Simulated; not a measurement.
# RuTm, r2SCAN: a self-consistent calculation at fixed positions

Program: an electronic-structure code (development build), plane waves with its own PAW datasets. The cell is a known structure type with other elements put in, then strained and with its atoms displaced. It was generated, and needn't be a real material.

## Input

Lengths are in Å, energies in eV and positions fractional. Keys for the starting density, mixing and convergence are left out.

```yaml
crystal:
  lattice:
    - [3.373994, -0.116946, 0.08784]
    - [-0.116946, 3.295657, -0.054483]
    - [0.08784, -0.054483, 3.49097]
  atoms:
    - { symbol: Ru, position: [0.504082, 0.456293, 0.486259] }
    - { symbol: Tm, position: [0.007774, 0.095929, 0.987602] }
kpoints:
  mp_grid: { grid: [5, 6, 5], shift: [0.5, 0.5, 0.5] }
magnetization:
  spin_polarized: false
scf:
  occupations: { method: gaussian, width: 0.0106 }
  lower_state_search: standard
hamiltonian:
  pseudopotentials: { kind: paw }
  xc: r2scan
basis:
  ecutwfc: 500
```

## Result

- Free energy: -18812.2100 eV per cell, -9406.1050 eV per atom (its zero depends on the PAW datasets)
- Energy extrapolated to zero smearing: -18812.2096 eV per cell
- Valence electrons: 39
- k-points at the start of the run: 75
- Spin: not polarised

Electrons near each atom are the smooth valence density's integral over a sphere (radii in Å: Ru 1.40, Tm 1.40). The spheres may overlap, only waves up to 11 Å⁻¹ are summed, and the values aren't ionic charges.

| Atom | Electrons |
|---|---|
| Ru 1 | 15.20 |
| Tm 2 | 21.15 |

Long-wave Fourier components of the smooth valence density, as its integral over the cell times exp(-iG·r), in electrons:

| h k l | d, Å | Re | Im |
|---|---|---|---|
| 0 0 1 | 3.486 | 6.07 | 0.38 |
| 1 0 0 | 3.365 | 6.06 | -0.55 |
| 0 1 0 | 3.289 | 3.56 | -12.3 |
| 1 0 1 | 2.483 | 21.8 | 0.89 |
| 1 -1 0 | 2.437 | 19.1 | 4.92 |
| 0 1 -1 | 2.428 | 18.2 | -7.15 |
| 1 0 -1 | 2.363 | 20.6 | -2.51 |
| 0 1 1 | 2.358 | 18.5 | -4.07 |
| 1 1 0 | 2.275 | 17.2 | -6.13 |
| 1 -1 1 | 2.054 | 3.71 | 8.32 |
| 1 -1 -1 | 1.946 | 4.95 | 7.24 |
| 1 1 1 | 1.917 | 4.29 | -7.79 |
| 1 1 -1 | 1.894 | 3.03 | -8.16 |
| 0 0 2 | 1.743 | 14.2 | 2.30 |

This state isn't known to be the ground state.
